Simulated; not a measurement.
# In2Si2O7Sn, a composed functional: a self-consistent calculation at fixed positions

Program: an electronic-structure code (development build), plane waves with its own PAW datasets. The cell is a crystal's, with a point defect. It was generated, and needn't be a real material.

## Input

Lengths are in Å, energies in eV and positions fractional. Keys for the starting density, mixing and convergence are left out.

```yaml
crystal:
  lattice:
    - [3.50838, 4.408849, -0.064051]
    - [3.37209, -4.303891, -0.02843]
    - [1.158549, 0.035689, -4.712917]
  atoms:
    - { symbol: In, position: [0.315469, 0.670523, 0.015421] }
    - { symbol: In, position: [0.68775, 0.307865, 0.003254] }
    - { symbol: Si, position: [0.232452, 0.232203, 0.556905] }
    - { symbol: Si, position: [0.761796, 0.7907, 0.450755] }
    - { symbol: O, position: [0.994502, 0.980847, 0.53158] }
    - { symbol: O, position: [0.413, 0.381554, 0.295716] }
    - { symbol: O, position: [0.623707, 0.608292, 0.698446] }
    - { symbol: O, position: [0.418057, 0.070583, 0.789552] }
    - { symbol: O, position: [0.931437, 0.611862, 0.23432] }
    - { symbol: O, position: [0.602168, 0.903783, 0.189077] }
    - { symbol: O, position: [0.067531, 0.396709, 0.774999] }
    - { symbol: Sn, position: [0.921278, 0.880173, 0.887161] }
kpoints:
  mp_grid: { grid: [4, 4, 4], shift: [0.0, 0.5, 0.0] }
magnetization:
  spin_polarized: false
scf:
  occupations: { method: gaussian, width: 0.1596 }
  lower_state_search: "off"
hamiltonian:
  pseudopotentials: { kind: paw }
  xc: { exchange: b88, correlation: lyp }
total_charge: -2
basis:
  ecutwfc: 420
```

## Result

- Free energy: -22494.5950 eV per cell, -1874.5496 eV per atom (its zero depends on the PAW datasets)
- Energy extrapolated to zero smearing: -22494.5690 eV per cell
- Valence electrons: 92
- k-points at the start of the run: 32
- Spin: not polarised

Electrons near each atom are the smooth valence density's integral over a sphere (radii in Å: In 1.40, Si 1.40, O 0.95, Sn 1.40). The spheres may overlap, only waves up to 11 Å⁻¹ are summed, and the values aren't ionic charges.

| Atom | Electrons |
|---|---|
| In 1 | 11.94 |
| In 2 | 11.96 |
| Si 3 | 6.61 |
| Si 4 | 7.54 |
| O 5 | 6.30 |
| O 6 | 6.07 |
| O 7 | 6.13 |
| O 8 | 5.75 |
| O 9 | 5.87 |
| O 10 | 5.87 |
| O 11 | 5.80 |
| Sn 12 | 13.85 |

Long-wave Fourier components of the smooth valence density, as its integral over the cell times exp(-iG·r), in electrons:

| h k l | d, Å | Re | Im |
|---|---|---|---|
| 1 0 0 | 5.362 | -0.01 | 7.30 |
| 0 1 0 | 5.219 | -1.58 | 8.45 |
| 0 0 1 | 4.697 | 20.5 | 7.26 |
| 1 -1 0 | 4.355 | 7.07 | -2.78 |
| 1 0 1 | 3.964 | -3.57 | 10.7 |
| 0 1 1 | 3.883 | -1.43 | 10.7 |
| 1 1 0 | 3.329 | 4.59 | 10.1 |
| 1 0 -1 | 3.218 | -4.93 | -3.50 |
| 1 -1 1 | 3.205 | -14.4 | 6.17 |
| 0 1 -1 | 3.198 | -4.65 | -1.95 |
| 1 -1 -1 | 3.182 | -16.6 | -4.82 |
| 1 1 1 | 3.110 | 17.1 | 6.95 |
| 2 -1 0 | 2.689 | 16.4 | 2.32 |
| 2 0 0 | 2.681 | 8.17 | 5.71 |

This state isn't known to be the ground state.
